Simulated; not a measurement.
# NbN, BLYP: a self-consistent calculation at fixed positions

Program: an electronic-structure code (development build), plane waves with its own PAW datasets. The cell matches entry 1537822 of the Crystallography Open Database, at 1.050 times its volume per atom.

## Input

Lengths are in Å, energies in eV and positions fractional. Keys for the starting density, mixing and convergence are left out.

```yaml
crystal:
  lattice:
    - [0.0, 2.22523666, 2.22523666]
    - [2.22523666, 0.0, 2.22523666]
    - [2.22523666, 2.22523666, 0.0]
  atoms:
    - { symbol: Nb, position: [0.5, 0.5, 0.5] }
    - { symbol: "N", position: [0.0, 0.0, 0.0] }
kpoints:
  mp_grid: { grid: [7, 7, 7], shift: [0.0, 0.0, 0.0] }
magnetization:
  spin_polarized: false
scf:
  occupations: { method: fermi_dirac }
  lower_state_search: "off"
hamiltonian:
  pseudopotentials: { kind: paw }
  xc: blyp
basis:
  ecutwfc: 420
```

## Result

- Free energy: -4952.3724 eV per cell, -2476.1862 eV per atom (its zero depends on the PAW datasets)
- Energy extrapolated to zero smearing: -4952.3563 eV per cell
- Valence electrons: 18
- k-points at the start of the run: 20
- Spin: not polarised

Electrons near each atom are the smooth valence density's integral over a sphere (radii in Å: Nb 1.40, N 1.02). The spheres may overlap, only waves up to 11 Å⁻¹ are summed, and the values aren't ionic charges.

| Atom | Electrons |
|---|---|
| Nb 1 | 11.64 |
| N 2 | 5.07 |

Long-wave Fourier components of the smooth valence density, as its integral over the cell times exp(-iG·r), in electrons:

| h k l | d, Å | Re | Im |
|---|---|---|---|
| 0 0 1 | 2.570 | -2.63 | 0.00 |
| 0 1 0 | 2.570 | -2.63 | 0.00 |
| 1 0 0 | 2.570 | -2.63 | 0.00 |
| 1 1 1 | 2.570 | -2.63 | 0.00 |
| 0 1 1 | 2.225 | 7.01 | 0.00 |
| 1 0 1 | 2.225 | 7.01 | 0.00 |
| 1 1 0 | 2.225 | 7.01 | 0.00 |
| 0 1 -1 | 1.573 | 3.31 | 0.00 |
| 1 0 -1 | 1.573 | 3.31 | 0.00 |
| 1 1 2 | 1.573 | 3.31 | 0.00 |
| 1 2 1 | 1.573 | 3.31 | 0.00 |
| 1 -1 0 | 1.573 | 3.31 | 0.00 |
| 2 1 1 | 1.573 | 3.31 | 0.00 |
| 1 1 -1 | 1.342 | -0.45 | 0.00 |

This state isn't known to be the ground state.
